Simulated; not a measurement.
# Ag2Te4Ga2, a composed functional: a self-consistent calculation at fixed positions

Program: an electronic-structure code (development build), plane waves with its own PAW datasets. The cell is strained, with displaced atoms. It was generated, and needn't be a real material.

## Input

Lengths are in Å, energies in eV and positions fractional. Keys for the starting density, mixing and convergence are left out.

```yaml
crystal:
  lattice:
    - [-0.012921, 6.411393, 0.00743]
    - [6.399042, -0.012921, -0.054934]
    - [3.245217, 3.192182, -6.043542]
  atoms:
    - { symbol: Ag, position: [0.999249, 0.990603, 0.006673] }
    - { symbol: Ag, position: [0.766625, 0.249213, 0.494583] }
    - { symbol: Te, position: [0.384545, 0.389912, 0.740598] }
    - { symbol: Te, position: [0.612338, 0.114998, 0.243043] }
    - { symbol: Te, position: [0.872378, 0.886039, 0.738821] }
    - { symbol: Te, position: [0.124404, 0.612018, 0.248415] }
    - { symbol: Ga, position: [0.513668, 0.490931, 0.997373] }
    - { symbol: Ga, position: [0.249955, 0.739145, 0.508389] }
kpoints:
  mp_grid: { grid: [2, 2, 2], shift: [0, 0, 0] }
magnetization:
  spin_polarized: false
scf:
  occupations: { method: fermi_dirac, width: 0.0175 }
hamiltonian:
  pseudopotentials: { kind: paw }
  xc: { preset: r2scan0, exx: 0.23 }
basis:
  ecutwfc: 500
```

## Result

The hybrid ran on the mesh above. Its free energy and density were then corrected to a 3×3×3 mesh, by adding the change that an r2SCAN run showed between the two meshes.

- Free energy: -50767.3160 eV per cell, -6345.9145 eV per atom (its zero depends on the PAW datasets)
- Valence electrons: 128
- k-points at the start of the run: 8
- Spin: not polarised

Electrons near each atom are the smooth valence density's integral over a sphere (radii in Å: Ag 1.40, Te 1.40, Ga 1.40). The spheres may overlap, only waves up to 11 Å⁻¹ are summed, and the values aren't ionic charges.

| Atom | Electrons |
|---|---|
| Ag 1 | 18.11 |
| Ag 2 | 18.20 |
| Te 3 | 14.18 |
| Te 4 | 14.20 |
| Te 5 | 14.17 |
| Te 6 | 14.15 |
| Ga 7 | 11.87 |
| Ga 8 | 11.87 |

Long-wave Fourier components of the smooth valence density, as the integral over the cell of the density times exp(-iG·r), in electrons:

| h k l | d, Å | Re | Im |
|---|---|---|---|
| 0 0 1 | 6.019 | -1.02 | -0.56 |
| 0 1 1 | 5.691 | 4.75 | 4.36 |
| 1 0 0 | 5.664 | 5.77 | 6.31 |
| 1 0 1 | 5.654 | 2.89 | -5.09 |
| 0 1 0 | 5.610 | 4.29 | -4.96 |
| 1 -1 0 | 4.538 | -0.01 | 2.29 |
| 1 1 1 | 4.520 | -0.16 | 5.46 |
| 1 -1 -1 | 3.648 | 46.7 | -47.5 |
| 1 1 2 | 3.633 | 52.4 | -44.1 |
| 1 -1 1 | 3.600 | 45.2 | 38.2 |
| 1 1 0 | 3.596 | 47.7 | 42.8 |
| 0 1 2 | 3.426 | 5.69 | -6.13 |
| 1 0 -1 | 3.405 | 2.67 | -2.34 |
| 1 0 2 | 3.398 | 5.44 | 4.20 |

This state isn't known to be the ground state.
